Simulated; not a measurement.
# Rb2Te2Au2, r2SCAN: a self-consistent calculation at fixed positions

Program: an electronic-structure code (development build), plane waves with its own PAW datasets. The cell matches entry 1510282 of the Crystallography Open Database, at 1.027 times its volume per atom.

## Input

Lengths are in Å, energies in eV and positions fractional. Keys for the starting density, mixing and convergence are left out.

```yaml
crystal:
  lattice:
    - [4.722969, 0.0, 0.0]
    - [-2.361485, 4.090213, 0.0]
    - [0.0, 0.0, 10.468916]
  atoms:
    - { symbol: Rb, position: [0.0, 0.0, 0.0] }
    - { symbol: Rb, position: [0.0, 0.0, 0.5] }
    - { symbol: Te, position: [0.3333, 0.6667, 0.75] }
    - { symbol: Te, position: [0.6666, 0.3333, 0.25] }
    - { symbol: Au, position: [0.3333, 0.6667, 0.25] }
    - { symbol: Au, position: [0.6666, 0.3333, 0.75] }
kpoints:
  mp_grid: { grid: [5, 5, 2], shift: [0.0, 0.0, 0.5] }
magnetization:
  spin_polarized: false
scf:
  occupations: { method: fermi_dirac, width: 0.0467 }
  lower_state_search: "off"
hamiltonian:
  pseudopotentials: { kind: paw }
  xc: r2scan
basis:
  ecutwfc: 500
```

## Result

- Free energy: -46877.2299 eV per cell, -7812.8716 eV per atom (its zero depends on the PAW datasets)
- Energy extrapolated to zero smearing: -46877.2256 eV per cell
- Valence electrons: 88
- k-points at the start of the run: 9
- Spin: not polarised

Electrons near each atom are the smooth valence density's integral over a sphere (radii in Å: Rb 1.40, Te 1.40, Au 1.40). The spheres may overlap, only waves up to 11 Å⁻¹ are summed, and the values aren't ionic charges.

| Atom | Electrons |
|---|---|
| Rb 1 | 7.46 |
| Rb 2 | 7.46 |
| Te 3 | 14.16 |
| Te 4 | 14.16 |
| Au 5 | 17.87 |
| Au 6 | 17.87 |

Long-wave Fourier components of the smooth valence density, as the integral over the cell of the density times exp(-iG·r), in electrons:

| h k l | d, Å | Re | Im |
|---|---|---|---|
| 0 0 2 | 5.234 | -45.3 | 0.00 |
| 0 1 0 | 4.090 | -14.9 | 0.00 |
| 1 -1 0 | 4.090 | -14.9 | -0.01 |
| 1 0 0 | 4.090 | -14.9 | -0.01 |
| 0 1 1 | 3.810 | 4.69 | 0.00 |
| 0 1 -1 | 3.810 | -4.69 | 0.00 |
| 1 -1 1 | 3.810 | 4.68 | 0.00 |
| 1 -1 -1 | 3.810 | -4.68 | 0.00 |
| 1 0 1 | 3.810 | -4.68 | 0.00 |
| 1 0 -1 | 3.810 | 4.68 | 0.00 |
| 0 1 2 | 3.223 | 31.5 | 0.00 |
| 0 1 -2 | 3.223 | 31.5 | 0.00 |
| 1 -1 2 | 3.223 | 31.5 | 0.01 |
| 1 -1 -2 | 3.223 | 31.5 | 0.01 |

This state isn't known to be the ground state.
